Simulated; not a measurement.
# Co2TiSn, PBE: a self-consistent calculation at fixed positions

Program: an electronic-structure code (development build), plane waves with its own PAW datasets. The cell is a known structure type with other elements put in, then strained and with its atoms displaced. It was generated, and needn't be a real material.

## Input

Lengths are in Å, energies in eV and positions fractional. Keys for the starting density, mixing and convergence are left out.

```yaml
crystal:
  lattice:
    - [-0.010221, 3.087313, 3.120184]
    - [2.872577, 0.041631, 3.068332]
    - [2.971268, 3.134152, -0.05706]
  atoms:
    - { symbol: Co, position: [0.256783, 0.245819, 0.250195] }
    - { symbol: Co, position: [0.756792, 0.739783, 0.757485] }
    - { symbol: Ti, position: [0.994496, 0.999853, 0.003289] }
    - { symbol: Sn, position: [0.490658, 0.524965, 0.486468] }
kpoints:
  mp_grid: { grid: [5, 5, 5], shift: [0.0, 0.5, 0.5] }
magnetization:
  spin_polarized: false
scf:
  occupations: { method: gaussian, width: 0.124 }
  lower_state_search: "off"
hamiltonian:
  pseudopotentials: { kind: paw }
  xc: pbe
basis:
  ecutwfc: 420
```

## Result

- Free energy: -18777.3235 eV per cell, -4694.3309 eV per atom (its zero depends on the PAW datasets)
- Energy extrapolated to zero smearing: -18777.3051 eV per cell
- Valence electrons: 60
- k-points at the start of the run: 63
- Spin: not polarised

Electrons near each atom are the smooth valence density's integral over a sphere (radii in Å: Co 1.39, Ti 1.40, Sn 1.40). The spheres may overlap, only waves up to 11 Å⁻¹ are summed, and the values aren't ionic charges.

| Atom | Electrons |
|---|---|
| Co 1 | 16.89 |
| Co 2 | 16.87 |
| Ti 3 | 11.06 |
| Sn 4 | 12.63 |

Long-wave Fourier components of the smooth valence density, as the integral over the cell of the density times exp(-iG·r), in electrons:

| h k l | d, Å | Re | Im |
|---|---|---|---|
| 0 0 1 | 3.593 | -0.42 | -0.99 |
| 1 0 0 | 3.518 | -1.05 | -0.26 |
| 1 1 1 | 3.503 | -1.17 | 0.25 |
| 0 1 0 | 3.437 | -1.44 | 1.40 |
| 1 1 0 | 3.121 | -9.89 | -0.63 |
| 1 0 1 | 3.089 | -9.87 | 3.05 |
| 0 1 1 | 2.925 | -9.91 | -1.25 |
| 0 1 -1 | 2.196 | 31.6 | 0.15 |
| 2 1 1 | 2.195 | 31.8 | -0.80 |
| 1 0 -1 | 2.174 | 31.6 | -0.24 |
| 1 1 2 | 2.156 | 31.3 | -0.56 |
| 1 2 1 | 2.097 | 30.4 | -0.38 |
| 1 -1 0 | 2.093 | 30.2 | -0.41 |
| 1 1 -1 | 1.894 | -1.07 | 1.11 |

This state isn't known to be the ground state. Spin polarisation was switched off, and a magnetic state may lie much lower.
